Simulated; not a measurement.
# Ti2Ge2Tb2, a composed functional: a self-consistent calculation at fixed positions

Program: an electronic-structure code (development build), plane waves with its own PAW datasets. The cell is a known structure type with other elements put in, at an estimated volume. It was generated, and needn't be a real material.

## Input

Lengths are in Å, energies in eV and positions fractional. Keys for the starting density, mixing and convergence are left out.

```yaml
crystal:
  lattice:
    - [4.075443, 0.0, 0.0]
    - [0.0, 4.075443, 0.0]
    - [0.0, 0.0, 7.770115]
  atoms:
    - { symbol: Ti, position: [0.75, 0.25, 0.0] }
    - { symbol: Ti, position: [0.25, 0.75, 0.0] }
    - { symbol: Ge, position: [0.25, 0.25, 0.225] }
    - { symbol: Ge, position: [0.75, 0.75, 0.775] }
    - { symbol: Tb, position: [0.25, 0.25, 0.652] }
    - { symbol: Tb, position: [0.75, 0.75, 0.348] }
kpoints:
  mp_grid: { grid: [3, 3, 1], shift: [0, 0, 0] }
magnetization:
  spin_polarized: false
scf:
  occupations: { method: methfessel_paxton, width: 0.0111 }
hamiltonian:
  pseudopotentials: { kind: paw }
  xc:
    exchange: pbe
    correlation: pbe
    exx: [{ coeff: 0.351, omega: 0.83 }, { coeff: 0.127 }]
basis:
  ecutwfc: 420
```

## Result

The hybrid ran on the mesh above. Its free energy and density were then corrected to a 5×5×3 mesh, by adding the change that a PBE run showed between the two meshes.

- Free energy: -33470.5572 eV per cell, -5578.4262 eV per atom (its zero depends on the PAW datasets)
- Valence electrons: 90
- Spin: not polarised

Electrons near each atom are the smooth valence density's integral over a sphere (radii in Å: Ti 1.40, Ge 1.40, Tb 1.40). The spheres may overlap, only waves up to 11 Å⁻¹ are summed, and the values aren't ionic charges.

| Atom | Electrons |
|---|---|
| Ti 1 | 10.85 |
| Ti 2 | 10.85 |
| Ge 3 | 13.18 |
| Ge 4 | 13.18 |
| Tb 5 | 16.66 |
| Tb 6 | 16.66 |

Long-wave Fourier components of the smooth valence density, as its integral over the cell times exp(-iG·r), in electrons:

| h k l | d, Å | Re | Im |
|---|---|---|---|
| 0 0 1 | 7.770 | 6.21 | 0.00 |
| 0 0 2 | 3.885 | -13.0 | 0.00 |
| 0 1 1 | 3.609 | 0.15 | 0.00 |
| 0 1 -1 | 3.609 | -0.12 | 0.00 |
| 1 0 1 | 3.609 | 0.14 | 0.00 |
| 1 0 -1 | 3.609 | -0.12 | 0.00 |
| 1 1 0 | 2.882 | -27.5 | 0.00 |
| 1 -1 0 | 2.882 | 27.3 | 0.00 |
| 0 1 2 | 2.812 | -26.1 | 0.00 |
| 0 1 -2 | 2.812 | 26.1 | 0.00 |
| 1 0 2 | 2.812 | -26.1 | 0.00 |
| 1 0 -2 | 2.812 | 26.1 | 0.00 |
| 1 1 1 | 2.702 | 22.4 | 0.00 |
| 1 1 -1 | 2.702 | 22.5 | 0.00 |

A later search on this cell and these settings reached a lower state, so the state above isn't the ground state.
